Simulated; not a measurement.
# Cl6Os4, ωPBEh: a self-consistent calculation at fixed positions

Program: an electronic-structure code (development build), plane waves with its own PAW datasets. The cell is a known structure type with other elements put in, at an estimated volume. It was generated, and needn't be a real material.

## Input

Lengths are in Å, energies in eV and positions fractional. Keys for the starting density, mixing and convergence are left out.

```yaml
crystal:
  lattice:
    - [0.0, 3.58833, 0.0]
    - [7.0159, -1.794165, 0.0]
    - [-2.667221, 1.794165, -8.304133]
  atoms:
    - { symbol: Cl, position: [0.65905, 0.80645, 0.48835] }
    - { symbol: Cl, position: [0.34095, 0.19355, 0.51165] }
    - { symbol: Cl, position: [0.76925, 0.65605, 0.11755] }
    - { symbol: Cl, position: [0.23075, 0.34395, 0.88245] }
    - { symbol: Os, position: [0.40983, 0.76774, 0.94808] }
    - { symbol: Os, position: [0.59017, 0.23226, 0.05192] }
    - { symbol: Cl, position: [0.95035, 0.63169, 0.73099] }
    - { symbol: Cl, position: [0.04965, 0.36831, 0.26901] }
    - { symbol: Os, position: [0.1369, 0.98072, 0.70692] }
    - { symbol: Os, position: [0.8631, 0.01928, 0.29308] }
kpoints:
  mp_grid: { grid: [4, 2, 1], shift: [0, 0, 0] }
magnetization:
  spin_polarized: false
scf:
  occupations: { method: fermi_dirac, width: 0.0371 }
hamiltonian:
  pseudopotentials: { kind: paw }
  xc: wpbeh
basis:
  ecutwfc: 420
```

## Result

The hybrid ran on the mesh above. Its free energy and density were then corrected to a 5×3×2 mesh, by adding the change that a PBE run showed between the two meshes.

- Free energy: -51974.2160 eV per cell, -5197.4216 eV per atom (its zero depends on the PAW datasets)
- Valence electrons: 106
- k-points at the start of the run: 6
- Spin: not polarised

Electrons near each atom are the smooth valence density's integral over a sphere (radii in Å: Cl 1.28, Os 1.40). The spheres may overlap, only waves up to 11 Å⁻¹ are summed, and the values aren't ionic charges.

| Atom | Electrons |
|---|---|
| Cl 1 | 6.20 |
| Cl 2 | 6.20 |
| Cl 3 | 6.25 |
| Cl 4 | 6.25 |
| Os 5 | 14.32 |
| Os 6 | 14.32 |
| Cl 7 | 6.25 |
| Cl 8 | 6.25 |
| Os 9 | 14.33 |
| Os 10 | 14.33 |

Long-wave Fourier components of the smooth valence density, as its integral over the cell times exp(-iG·r), in electrons:

| h k l | d, Å | Re | Im |
|---|---|---|---|
| 0 0 1 | 8.304 | 15.2 | 0.00 |
| 0 1 0 | 6.680 | 20.4 | 0.00 |
| 0 1 -1 | 6.215 | 0.92 | 0.00 |
| 0 1 1 | 4.567 | -22.4 | 0.00 |
| 0 0 2 | 4.152 | -0.19 | 0.00 |
| 0 1 -2 | 4.139 | -4.26 | 0.00 |
| 0 2 -1 | 3.490 | -17.4 | 0.00 |
| 1 0 0 | 3.448 | 0.29 | 0.00 |
| 1 -1 1 | 3.448 | 0.29 | 0.00 |
| 0 2 0 | 3.340 | -9.32 | 0.00 |
| 1 -1 0 | 3.340 | 5.81 | 0.00 |
| 1 0 1 | 3.340 | 5.84 | 0.00 |
| 0 1 2 | 3.124 | -11.2 | 0.00 |
| 0 2 -2 | 3.108 | -25.7 | 0.00 |

This state isn't known to be the ground state.
